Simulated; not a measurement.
# Pb4S8N8C8, a composed functional: a self-consistent calculation at fixed positions

Program: an electronic-structure code (development build), plane waves with its own PAW datasets. The cell is strained, with displaced atoms. It was generated, and needn't be a real material.

## Input

Lengths are in Å, energies in eV and positions fractional. Keys for the starting density, mixing and convergence are left out.

```yaml
crystal:
  lattice:
    - [4.92214, 10.041878, 0.001793]
    - [4.890853, -3.331942, 0.049069]
    - [0.33481, 0.030551, -8.342939]
  atoms:
    - { symbol: Pb, position: [0.450442, 0.574343, 0.743039] }
    - { symbol: Pb, position: [0.94264, 0.08449, 0.745769] }
    - { symbol: Pb, position: [0.061204, 0.965993, 0.245465] }
    - { symbol: Pb, position: [0.553933, 0.471146, 0.246556] }
    - { symbol: S, position: [0.37618, 0.022418, 0.6685] }
    - { symbol: S, position: [0.885278, 0.525549, 0.671751] }
    - { symbol: S, position: [0.174365, 0.405626, 0.827757] }
    - { symbol: S, position: [0.668526, 0.919544, 0.848059] }
    - { symbol: S, position: [0.109922, 0.487851, 0.322685] }
    - { symbol: S, position: [0.608635, 0.95882, 0.341457] }
    - { symbol: S, position: [0.322729, 0.101884, 0.162233] }
    - { symbol: S, position: [0.814174, 0.579804, 0.184696] }
    - { symbol: "N", position: [0.133618, 0.96664, 0.553153] }
    - { symbol: "N", position: [0.644608, 0.497254, 0.570277] }
    - { symbol: "N", position: [0.087276, 0.815998, 0.939843] }
    - { symbol: "N", position: [0.586961, 0.320216, 0.940609] }
    - { symbol: "N", position: [0.364454, 0.542103, 0.43952] }
    - { symbol: "N", position: [0.857423, 0.011271, 0.449433] }
    - { symbol: "N", position: [0.414498, 0.709038, 0.044977] }
    - { symbol: "N", position: [0.910033, 0.179047, 0.055057] }
    - { symbol: C, position: [0.242626, 0.010603, 0.59889] }
    - { symbol: C, position: [0.741768, 0.487549, 0.602964] }
    - { symbol: C, position: [0.120379, 0.652896, 0.892514] }
    - { symbol: C, position: [0.630376, 0.132734, 0.883632] }
    - { symbol: C, position: [0.261328, 0.492881, 0.392036] }
    - { symbol: C, position: [0.76317, 0.002714, 0.405973] }
    - { symbol: C, position: [0.370876, 0.851344, 0.103264] }
    - { symbol: C, position: [0.875708, 0.37511, 0.108301] }
kpoints:
  mp_grid: { grid: [2, 3, 2], shift: [0.5, 0.0, 0.0] }
magnetization:
  spin_polarized: false
scf:
  occupations: { method: cold, width: 0.0421 }
  lower_state_search: "off"
hamiltonian:
  pseudopotentials: { kind: paw }
  xc: { exchange: { slater: 0.83, b88: 0.17 }, correlation: lyp }
basis:
  ecutwfc: 420
```

## Result

- Free energy: -58042.2256 eV per cell, -2072.9366 eV per atom (its zero depends on the PAW datasets)
- Energy extrapolated to zero smearing: -58042.2256 eV per cell
- Valence electrons: 176
- k-points at the start of the run: 6
- Spin: not polarised

Electrons near each atom are the smooth valence density's integral over a sphere (radii in Å: Pb 1.40, S 1.32, N 1.02, C 1.06). The spheres may overlap, only waves up to 11 Å⁻¹ are summed, and the values aren't ionic charges.

| Atom | Electrons |
|---|---|
| Pb 1 | 11.74 |
| Pb 2 | 11.76 |
| Pb 3 | 11.74 |
| Pb 4 | 11.74 |
| S 5 | 5.63 |
| S 6 | 5.47 |
| S 7 | 5.37 |
| S 8 | 6.04 |
| S 9 | 5.30 |
| S 10 | 5.30 |
| S 11 | 5.42 |
| S 12 | 5.61 |
| N 13 | 5.01 |
| N 14 | 5.35 |
| N 15 | 5.29 |
| N 16 | 4.85 |
| N 17 | 5.12 |
| N 18 | 5.40 |
| N 19 | 5.33 |
| N 20 | 4.86 |
| C 21 | 4.49 |
| C 22 | 4.88 |
| C 23 | 4.72 |
| C 24 | 4.63 |
| C 25 | 4.40 |
| C 26 | 4.83 |
| C 27 | 4.80 |
| C 28 | 4.25 |

Long-wave Fourier components of the smooth valence density, as the integral over the cell of the density times exp(-iG·r), in electrons:

| h k l | d, Å | Re | Im |
|---|---|---|---|
| 1 0 0 | 11.067 | -0.37 | 0.32 |
| 0 0 1 | 8.345 | -0.36 | 0.85 |
| 1 0 1 | 6.742 | -1.58 | -0.77 |
| 1 0 -1 | 6.587 | 0.90 | -0.43 |
| 0 1 0 | 5.856 | 0.04 | 1.58 |
| 2 0 0 | 5.534 | 17.2 | -1.16 |
| 1 -1 0 | 5.511 | 18.1 | 4.11 |
| 1 1 0 | 4.896 | 40.8 | -8.52 |
| 0 1 1 | 4.853 | 2.29 | -0.75 |
| 0 1 -1 | 4.736 | -1.08 | -1.66 |
| 2 0 1 | 4.664 | 3.71 | -0.71 |
| 1 -1 -1 | 4.625 | -4.37 | 3.19 |
| 1 -1 1 | 4.573 | -25.3 | -4.55 |
| 2 0 -1 | 4.561 | 22.7 | -2.40 |

This state isn't known to be the ground state.
